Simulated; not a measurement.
# Cr, r2SCAN: a self-consistent calculation at fixed positions

Program: an electronic-structure code (development build), plane waves with its own PAW datasets. The cell is a known structure type with other elements put in, at an estimated volume. It was generated, and needn't be a real material.

## Input

Lengths are in Å, energies in eV and positions fractional. Keys for the starting density, mixing and convergence are left out.

```yaml
crystal:
  lattice:
    - [-1.5004, 1.5004, 1.5004]
    - [1.5004, -1.5004, 1.5004]
    - [1.5004, 1.5004, -1.5004]
  atoms:
    - { symbol: Cr, position: [0.0, 0.0, 0.0] }
kpoints:
  mp_grid: { grid: [8, 8, 8], shift: [0.0, 0.0, 0.0] }
magnetization:
  spin_polarized: false
scf:
  occupations: { method: fermi_dirac }
  lower_state_search: "off"
hamiltonian:
  pseudopotentials: { kind: paw }
  xc: r2scan
basis:
  ecutwfc: 500
```

## Result

- Free energy: -3382.1971 eV per cell, -3382.1971 eV per atom (its zero depends on the PAW datasets)
- Energy extrapolated to zero smearing: -3382.1891 eV per cell
- Valence electrons: 14
- k-points at the start of the run: 29
- Spin: not polarised

Electrons near each atom are the smooth valence density's integral over a sphere (radii in Å: Cr 1.40). The spheres may overlap, only waves up to 11 Å⁻¹ are summed, and the values aren't ionic charges.

| Atom | Electrons |
|---|---|
| Cr 1 | 13.51 |

Long-wave Fourier components of the smooth valence density, as its integral over the cell times exp(-iG·r), in electrons:

| h k l | d, Å | Re | Im |
|---|---|---|---|
| 0 0 1 | 2.122 | 6.93 | 0.00 |
| 0 1 0 | 2.122 | 6.93 | 0.00 |
| 0 1 -1 | 2.122 | 6.93 | 0.00 |
| 1 0 0 | 2.122 | 6.93 | 0.00 |
| 1 0 -1 | 2.122 | 6.93 | 0.00 |
| 1 -1 0 | 2.122 | 6.93 | 0.00 |
| 1 1 -1 | 1.500 | 4.41 | 0.00 |
| 1 -1 1 | 1.500 | 4.41 | 0.00 |
| 1 -1 -1 | 1.500 | 4.41 | 0.00 |
| 0 1 1 | 1.225 | 3.00 | 0.00 |
| 0 1 -2 | 1.225 | 3.00 | 0.00 |
| 0 2 -1 | 1.225 | 3.00 | 0.00 |
| 1 0 1 | 1.225 | 3.00 | 0.00 |
| 1 0 -2 | 1.225 | 3.00 | 0.00 |

This state isn't known to be the ground state.
